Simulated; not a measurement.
# V3Hf2, r2SCAN: a self-consistent calculation at fixed positions

Program: an electronic-structure code (development build), plane waves with its own PAW datasets. The cell is a crystal's, with a point defect. It was generated, and needn't be a real material.

## Input

Lengths are in Å, energies in eV and positions fractional. Keys for the starting density, mixing and convergence are left out.

```yaml
crystal:
  lattice:
    - [-0.048838, 3.740387, 3.714325]
    - [3.58066, 0.022545, 3.642942]
    - [3.580091, 3.668435, 0.023114]
  atoms:
    - { symbol: V, position: [0.649394, 0.616873, 0.621477] }
    - { symbol: V, position: [0.122987, 0.633279, 0.627563] }
    - { symbol: V, position: [0.623898, 0.621805, 0.128374] }
    - { symbol: Hf, position: [0.991295, 0.02204, 0.994079] }
    - { symbol: Hf, position: [0.252031, 0.232369, 0.258276] }
kpoints:
  mp_grid: { grid: [4, 4, 4], shift: [0.0, 0.5, 0.5] }
magnetization:
  spin_polarized: false
scf:
  occupations: { method: gaussian, width: 0.0474 }
  lower_state_search: "off"
hamiltonian:
  pseudopotentials: { kind: paw }
  xc: r2scan
basis:
  ecutwfc: 500
```

## Result

- Free energy: -40214.1497 eV per cell, -8042.8299 eV per atom (its zero depends on the PAW datasets)
- Energy extrapolated to zero smearing: -40214.1440 eV per cell
- Valence electrons: 91
- k-points at the start of the run: 32
- Spin: not polarised

Electrons near each atom are the smooth valence density's integral over a sphere (radii in Å: V 1.40, Hf 1.40). The spheres may overlap, only waves up to 11 Å⁻¹ are summed, and the values aren't ionic charges.

| Atom | Electrons |
|---|---|
| V 1 | 12.23 |
| V 2 | 12.24 |
| V 3 | 12.25 |
| Hf 4 | 23.96 |
| Hf 5 | 23.95 |

Long-wave Fourier components of the smooth valence density, as its integral over the cell times exp(-iG·r), in electrons:

| h k l | d, Å | Re | Im |
|---|---|---|---|
| 1 0 0 | 4.293 | 14.7 | -11.5 |
| 1 1 1 | 4.217 | 12.8 | 12.4 |
| 0 1 0 | 4.184 | 1.14 | -2.05 |
| 0 0 1 | 4.184 | 12.3 | -12.9 |
| 1 0 1 | 3.692 | -1.15 | 12.7 |
| 1 1 0 | 3.666 | -0.32 | -13.0 |
| 0 1 1 | 3.604 | 0.00 | -12.5 |
| 2 1 1 | 2.635 | 24.5 | 2.80 |
| 1 -1 0 | 2.596 | 37.8 | -1.02 |
| 1 0 -1 | 2.587 | 23.8 | -0.83 |
| 0 1 -1 | 2.569 | 37.6 | -0.56 |
| 1 1 2 | 2.562 | 23.7 | -0.22 |
| 1 2 1 | 2.554 | 37.3 | -0.80 |
| 2 0 1 | 2.247 | 20.3 | 18.9 |

This state isn't known to be the ground state.
